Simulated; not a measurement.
# NdSbBa2O6, PBEsol +U: a self-consistent calculation at fixed positions

Program: an electronic-structure code (development build), plane waves with its own PAW datasets. The cell is a known structure type with other elements put in, at an estimated volume. It was generated, and needn't be a real material.

## Input

Lengths are in Å, energies in eV and positions fractional. Keys for the starting density, mixing and convergence are left out.

```yaml
crystal:
  lattice:
    - [0.0, 4.36541164, 4.36541164]
    - [4.36541164, 0.0, 4.36541164]
    - [4.36541164, 4.36541164, 0.0]
  atoms:
    - { symbol: Nd, position: [0.0, 0.0, 0.0], spin: 3.0 }
    - { symbol: Sb, position: [0.5, 0.5, 0.5] }
    - { symbol: Ba, position: [0.25, 0.25, 0.25] }
    - { symbol: Ba, position: [0.75, 0.75, 0.75] }
    - { symbol: O, position: [0.726782737, 0.273217263, 0.273217263] }
    - { symbol: O, position: [0.273217263, 0.726782737, 0.726782737] }
    - { symbol: O, position: [0.273217263, 0.726782737, 0.273217263] }
    - { symbol: O, position: [0.726782737, 0.273217263, 0.726782737] }
    - { symbol: O, position: [0.273217263, 0.273217263, 0.726782737] }
    - { symbol: O, position: [0.726782737, 0.726782737, 0.273217263] }
kpoints:
  mp_grid: { grid: [4, 4, 4], shift: [0.0, 0.0, 0.0] }
magnetization:
  spin_polarized: true
scf:
  occupations: { method: gaussian, width: 0.019 }
hamiltonian:
  pseudopotentials: { kind: paw }
  xc: pbesol
  hubbard:
    projectors: all-electron-ortho-atomic
    sites: [{ species: Nd, l: f, u_eff: 5.4 }]
basis:
  ecutwfc: 420
```

## Result

- Free energy: -28744.1088 eV per cell, -2874.4109 eV per atom (its zero depends on the PAW datasets)
- Energy extrapolated to zero smearing: -28744.1088 eV per cell
- Valence electrons: 85
- k-points at the start of the run: 8
- Spin: collinear
- Total spin moment of the cell: about 3.0 μB

Electrons near each atom are the smooth valence density's integral over a sphere (radii in Å: Nd 1.40, Sb 1.40, Ba 1.40, O 0.95). The spheres may overlap, only waves up to 11 Å⁻¹ are summed, and the values aren't ionic charges. The spin moments are the program's own, from other spheres that don't overlap.

| Atom | Electrons | Spin moment, μB |
|---|---|---|
| Nd 1 | 11.52 | 2.90 |
| Sb 2 | 14.05 | 0.00 |
| Ba 3 | 7.31 | 0.00 |
| Ba 4 | 7.31 | 0.00 |
| O 5 | 5.67 | -0.01 |
| O 6 | 5.67 | -0.01 |
| O 7 | 5.67 | -0.01 |
| O 8 | 5.67 | -0.01 |
| O 9 | 5.67 | -0.01 |
| O 10 | 5.67 | -0.01 |

Eigenvalues of the Hubbard occupation matrices (spin up; spin down):

- Nd 1 4f: 0.00 0.03 0.03 0.03 1.00 1.00 1.00; 0.00 0.01 0.01 0.01 0.02 0.02 0.02

Long-wave Fourier components of the smooth valence density, as its integral over the cell times exp(-iG·r), in electrons:

| h k l | d, Å | Re | Im |
|---|---|---|---|
| 0 0 1 | 5.041 | -6.46 | 0.00 |
| 0 1 0 | 5.041 | -6.46 | 0.00 |
| 1 0 0 | 5.041 | -6.46 | 0.00 |
| 1 1 1 | 5.041 | -6.46 | 0.00 |
| 0 1 1 | 4.365 | 20.1 | 0.00 |
| 1 0 1 | 4.365 | 20.1 | 0.00 |
| 1 1 0 | 4.365 | 20.1 | 0.00 |
| 0 1 -1 | 3.087 | 14.3 | 0.00 |
| 1 0 -1 | 3.087 | 14.3 | 0.00 |
| 1 1 2 | 3.087 | 14.3 | 0.00 |
| 1 2 1 | 3.087 | 14.3 | 0.00 |
| 1 -1 0 | 3.087 | 14.3 | 0.00 |
| 2 1 1 | 3.087 | 14.3 | 0.00 |
| 0 1 2 | 2.632 | -1.25 | 0.00 |

This state isn't known to be the ground state. An open f shell has many self-consistent states, and a run often ends in a higher one.
